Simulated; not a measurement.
# HfSnNi, r2SCAN: a self-consistent calculation at fixed positions

Program: an electronic-structure code (development build), plane waves with its own PAW datasets. The cell is strained, with displaced atoms. It was generated, and needn't be a real material.

## Input

Lengths are in Å, energies in eV and positions fractional. Keys for the starting density, mixing and convergence are left out.

```yaml
crystal:
  lattice:
    - [-0.008881, 3.09566, 3.103478]
    - [3.093907, -0.00208, 3.096677]
    - [3.100385, 3.095336, -0.008558]
  atoms:
    - { symbol: Hf, position: [0.213789, 0.303681, 0.223612] }
    - { symbol: Sn, position: [0.000809, 0.997014, 0.991131] }
    - { symbol: Ni, position: [0.466967, 0.53307, 0.4891] }
kpoints:
  mp_grid: { grid: [5, 5, 5], shift: [0.5, 0.0, 0.0] }
magnetization:
  spin_polarized: false
scf:
  occupations: { method: fermi_dirac }
  lower_state_search: "off"
hamiltonian:
  pseudopotentials: { kind: paw }
  xc: r2scan
basis:
  ecutwfc: 500
```

## Result

- Free energy: -27615.6585 eV per cell, -9205.2195 eV per atom (its zero depends on the PAW datasets)
- Energy extrapolated to zero smearing: -27615.6264 eV per cell
- Valence electrons: 58
- k-points at the start of the run: 63
- Spin: not polarised

Electrons near each atom are the smooth valence density's integral over a sphere (radii in Å: Hf 1.40, Sn 1.40, Ni 1.38). The spheres may overlap, only waves up to 11 Å⁻¹ are summed, and the values aren't ionic charges.

| Atom | Electrons |
|---|---|
| Hf 1 | 24.21 |
| Sn 2 | 12.65 |
| Ni 3 | 17.63 |

Long-wave Fourier components of the smooth valence density, as the integral over the cell of the density times exp(-iG·r), in electrons:

| h k l | d, Å | Re | Im |
|---|---|---|---|
| 1 0 0 | 3.587 | -0.65 | -21.8 |
| 0 0 1 | 3.586 | -2.12 | -19.5 |
| 0 1 0 | 3.576 | -11.4 | -14.9 |
| 1 1 1 | 3.573 | -6.39 | 18.8 |
| 1 1 0 | 3.104 | 4.58 | 2.08 |
| 0 1 1 | 3.102 | 4.58 | 1.75 |
| 1 0 1 | 3.096 | 5.30 | -2.64 |
| 1 0 -1 | 2.200 | 30.6 | 2.04 |
| 0 1 -1 | 2.193 | 28.4 | -9.75 |
| 1 -1 0 | 2.192 | 27.5 | 11.6 |
| 2 1 1 | 2.192 | 29.6 | 7.21 |
| 1 1 2 | 2.191 | 30.1 | 5.22 |
| 1 2 1 | 2.189 | 29.8 | -4.76 |
| 1 1 -1 | 1.874 | -8.19 | -10.3 |

This state isn't known to be the ground state. Spin polarisation was switched off, and a magnetic state may lie much lower.
